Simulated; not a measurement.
# MgN2Be2, LDA: a self-consistent calculation at fixed positions

Program: an electronic-structure code (development build), plane waves with its own PAW datasets. The cell matches entry 1535035 of the Crystallography Open Database, at 1.035 times its volume per atom.

## Input

Lengths are in Å, energies in eV and positions fractional. Keys for the starting density, mixing and convergence are left out.

```yaml
crystal:
  lattice:
    - [2.98922375, 0.0, 0.0]
    - [-1.49461187, 2.58873877, 0.0]
    - [0.0, 0.0, 5.14640491]
  atoms:
    - { symbol: Mg, position: [0.0, 0.0, 0.0] }
    - { symbol: "N", position: [0.33333, 0.66667, 0.2759] }
    - { symbol: "N", position: [0.66667, 0.33333, 0.7241] }
    - { symbol: Be, position: [0.33333, 0.66667, 0.622] }
    - { symbol: Be, position: [0.66667, 0.33333, 0.378] }
kpoints:
  mp_grid: { grid: [7, 7, 4], shift: [0.0, 0.0, 0.5] }
magnetization:
  spin_polarized: false
scf:
  occupations: { method: fermi_dirac }
  lower_state_search: "off"
hamiltonian:
  pseudopotentials: { kind: paw }
  xc: lda
basis:
  ecutwfc: 420
```

## Result

- Free energy: -2831.7302 eV per cell, -566.3460 eV per atom (its zero depends on the PAW datasets)
- Energy extrapolated to zero smearing: -2831.7302 eV per cell
- Valence electrons: 24
- k-points at the start of the run: 24
- Spin: not polarised

Electrons near each atom are the smooth valence density's integral over a sphere (radii in Å: Mg 1.40, N 1.02, Be 1.31). The spheres may overlap, only waves up to 11 Å⁻¹ are summed, and the values aren't ionic charges.

| Atom | Electrons |
|---|---|
| Mg 1 | 9.56 |
| N 2 | 5.06 |
| N 3 | 5.06 |
| Be 4 | 3.40 |
| Be 5 | 3.40 |

Long-wave Fourier components of the smooth valence density, as the integral over the cell of the density times exp(-iG·r), in electrons:

| h k l | d, Å | Re | Im |
|---|---|---|---|
| 0 0 1 | 5.146 | 5.28 | 0.00 |
| 0 1 0 | 2.589 | 3.20 | 0.00 |
| 1 0 0 | 2.589 | 3.20 | 0.00 |
| 1 -1 0 | 2.589 | 3.20 | 0.00 |
| 0 0 2 | 2.573 | 0.85 | 0.00 |
| 0 1 1 | 2.313 | 11.1 | 0.00 |
| 0 1 -1 | 2.313 | 2.64 | 0.00 |
| 1 0 1 | 2.313 | 2.64 | 0.00 |
| 1 0 -1 | 2.313 | 11.1 | 0.00 |
| 1 -1 1 | 2.313 | 11.1 | 0.00 |
| 1 -1 -1 | 2.313 | 2.64 | 0.00 |
| 0 1 2 | 1.825 | 6.13 | 0.00 |
| 0 1 -2 | 1.825 | 7.91 | 0.00 |
| 1 0 2 | 1.825 | 7.91 | 0.00 |

This state isn't known to be the ground state.
